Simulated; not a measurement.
# Gd2Sb4, PBE with spin-orbit coupling: a self-consistent calculation at fixed positions

Program: an electronic-structure code (development build), plane waves with its own PAW datasets. The cell is a known structure type with other elements put in, at an estimated volume. It was generated, and needn't be a real material.

## Input

Lengths are in Å, energies in eV and positions fractional. Keys for the starting density, mixing and convergence are left out.

```yaml
crystal:
  lattice:
    - [0.0, 3.31546764, 3.31546764]
    - [3.31546764, 0.0, 3.31546764]
    - [6.63093528, 6.63093528, 0.0]
  atoms:
    - { symbol: Gd, position: [0.0, 0.0, 0.0], spin: 7, spin_axis: [0.70711, 0.70711, 0.0] }
    - { symbol: Gd, position: [0.0, 0.0, 0.5], spin: 7, spin_axis: [0.70711, 0.70711, 0.0] }
    - { symbol: Sb, position: [0.25, 0.25, 0.125] }
    - { symbol: Sb, position: [0.25, 0.25, 0.625] }
    - { symbol: Sb, position: [0.75, 0.75, 0.375] }
    - { symbol: Sb, position: [0.75, 0.75, 0.875] }
kpoints:
  mp_grid: { grid: [5, 5, 3], shift: [0.5, 0.5, 0.0] }
magnetization:
  noncollinear: true
  spin_orbit: true
scf:
  occupations: { method: fermi_dirac, width: 0.0764 }
hamiltonian:
  pseudopotentials: { kind: paw_fr }
  xc: pbe
basis:
  ecutwfc: 420
```

## Result

- Free energy: -44631.6005 eV per cell, -7438.6001 eV per atom (its zero depends on the PAW datasets)
- Energy extrapolated to zero smearing: -44631.5538 eV per cell
- Valence electrons: 96
- k-points at the start of the run: 24
- Spin: spinor wavefunctions
- Total spin moment of the cell: about (9.8, 9.8, 2.2) μB

Electrons near each atom are the smooth valence density's integral over a sphere (radii in Å: Gd 1.40, Sb 1.40). The spheres may overlap, only waves up to 11 Å⁻¹ are summed, and the values aren't ionic charges. The spin moments are the program's own, under a smooth weight round each atom that overlaps its neighbours', so an atom can show some of a neighbour's spin and they needn't add up to the total.

| Atom | Electrons | Spin moment (x, y, z), μB |
|---|---|---|
| Gd 1 | 16.17 | 4.57, 4.57, 1.02 |
| Gd 2 | 16.17 | 4.57, 4.57, 1.02 |
| Sb 3 | 13.34 | 0.01, 0.01, 0.00 |
| Sb 4 | 13.34 | 0.01, 0.01, 0.00 |
| Sb 5 | 13.34 | 0.01, 0.01, 0.00 |
| Sb 6 | 13.34 | 0.01, 0.01, 0.00 |

Long-wave Fourier components of the smooth valence density, as the integral over the cell of the density times exp(-iG·r), in electrons:

| h k l | d, Å | Re | Im |
|---|---|---|---|
| 0 0 2 | 3.828 | 25.0 | 0.00 |
| 0 1 0 | 3.828 | 25.0 | 0.00 |
| 1 0 0 | 3.828 | 25.0 | 0.00 |
| 1 1 2 | 3.828 | 25.0 | 0.00 |
| 1 0 2 | 3.316 | -15.8 | 0.00 |
| 0 1 2 | 3.316 | -15.8 | 0.00 |
| 1 1 0 | 3.316 | -15.8 | 0.00 |
| 0 1 -2 | 2.344 | 44.3 | 0.00 |
| 1 0 -2 | 2.344 | 44.3 | 0.00 |
| 1 1 4 | 2.344 | 44.2 | 0.00 |
| 1 -1 0 | 2.344 | 44.3 | 0.00 |
| 2 1 2 | 2.344 | 44.3 | 0.00 |
| 1 2 2 | 2.344 | 44.3 | 0.00 |
| 1 -1 2 | 1.999 | 12.9 | 0.00 |

This state isn't known to be the ground state.
